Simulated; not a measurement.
# LaO6SrBaRu, PBEsol: a self-consistent calculation at fixed positions

Program: an electronic-structure code (development build), plane waves with its own PAW datasets. The cell is a crystal's, with a point defect. It was generated, and needn't be a real material.

## Input

Lengths are in Å, energies in eV and positions fractional. Keys for the starting density, mixing and convergence are left out.

```yaml
crystal:
  lattice:
    - [2.836485, 3.143586, 4.063513]
    - [2.875523, -3.034181, 3.975721]
    - [6.048092, -0.035687, -0.202464]
  atoms:
    - { symbol: La, position: [0.489184, 0.506715, 0.99043] }
    - { symbol: O, position: [0.197845, 0.749423, 0.298307] }
    - { symbol: O, position: [0.796661, 0.245518, 0.698016] }
    - { symbol: O, position: [0.801234, 0.242714, 0.244363] }
    - { symbol: O, position: [0.192027, 0.756961, 0.766487] }
    - { symbol: Sr, position: [0.753051, 0.744277, 0.26031] }
    - { symbol: Ba, position: [0.244182, 0.266646, 0.749064] }
    - { symbol: Ru, position: [0.997755, 0.997927, 0.495177] }
    - { symbol: O, position: [0.27502, 0.20247, 0.259212] }
    - { symbol: O, position: [0.738108, 0.806984, 0.724534] }
kpoints:
  mp_grid: { grid: [4, 4, 4], shift: [0.0, 0.5, 0.0] }
magnetization:
  spin_polarized: false
scf:
  occupations: { method: fermi_dirac }
  lower_state_search: "off"
hamiltonian:
  pseudopotentials: { kind: paw }
  xc: pbesol
basis:
  ecutwfc: 420
```

## Result

- Free energy: -24705.6636 eV per cell, -2470.5664 eV per atom (its zero depends on the PAW datasets)
- Energy extrapolated to zero smearing: -24705.5393 eV per cell
- Valence electrons: 83
- k-points at the start of the run: 32
- Spin: not polarised

Electrons near each atom are the smooth valence density's integral over a sphere (radii in Å: La 1.40, O 0.95, Sr 1.40, Ba 1.40, Ru 1.40). The spheres may overlap, only waves up to 11 Å⁻¹ are summed, and the values aren't ionic charges.

| Atom | Electrons |
|---|---|
| La 1 | 8.57 |
| O 2 | 5.64 |
| O 3 | 5.62 |
| O 4 | 5.62 |
| O 5 | 5.65 |
| Sr 6 | 7.94 |
| Ba 7 | 7.35 |
| Ru 8 | 15.96 |
| O 9 | 5.67 |
| O 10 | 5.69 |

Long-wave Fourier components of the smooth valence density, as its integral over the cell times exp(-iG·r), in electrons:

| h k l | d, Å | Re | Im |
|---|---|---|---|
| 0 0 1 | 5.046 | -9.84 | -0.68 |
| 1 0 0 | 5.013 | 11.7 | 0.48 |
| 0 1 0 | 4.865 | 8.72 | 1.02 |
| 1 1 1 | 4.702 | -9.28 | 0.66 |
| 0 1 1 | 4.338 | -17.4 | -0.99 |
| 1 0 1 | 4.294 | -17.1 | -2.21 |
| 1 1 0 | 4.112 | 16.1 | 2.03 |
| 1 0 -1 | 3.103 | -14.2 | -1.49 |
| 1 -1 0 | 3.087 | 13.2 | 0.41 |
| 1 1 2 | 3.017 | 13.1 | 0.93 |
| 0 1 -1 | 3.017 | -13.0 | 0.14 |
| 2 1 1 | 2.925 | -12.9 | -1.86 |
| 1 2 1 | 2.878 | -12.2 | 0.01 |
| 1 -1 -1 | 2.667 | -0.74 | 1.34 |

This state isn't known to be the ground state.
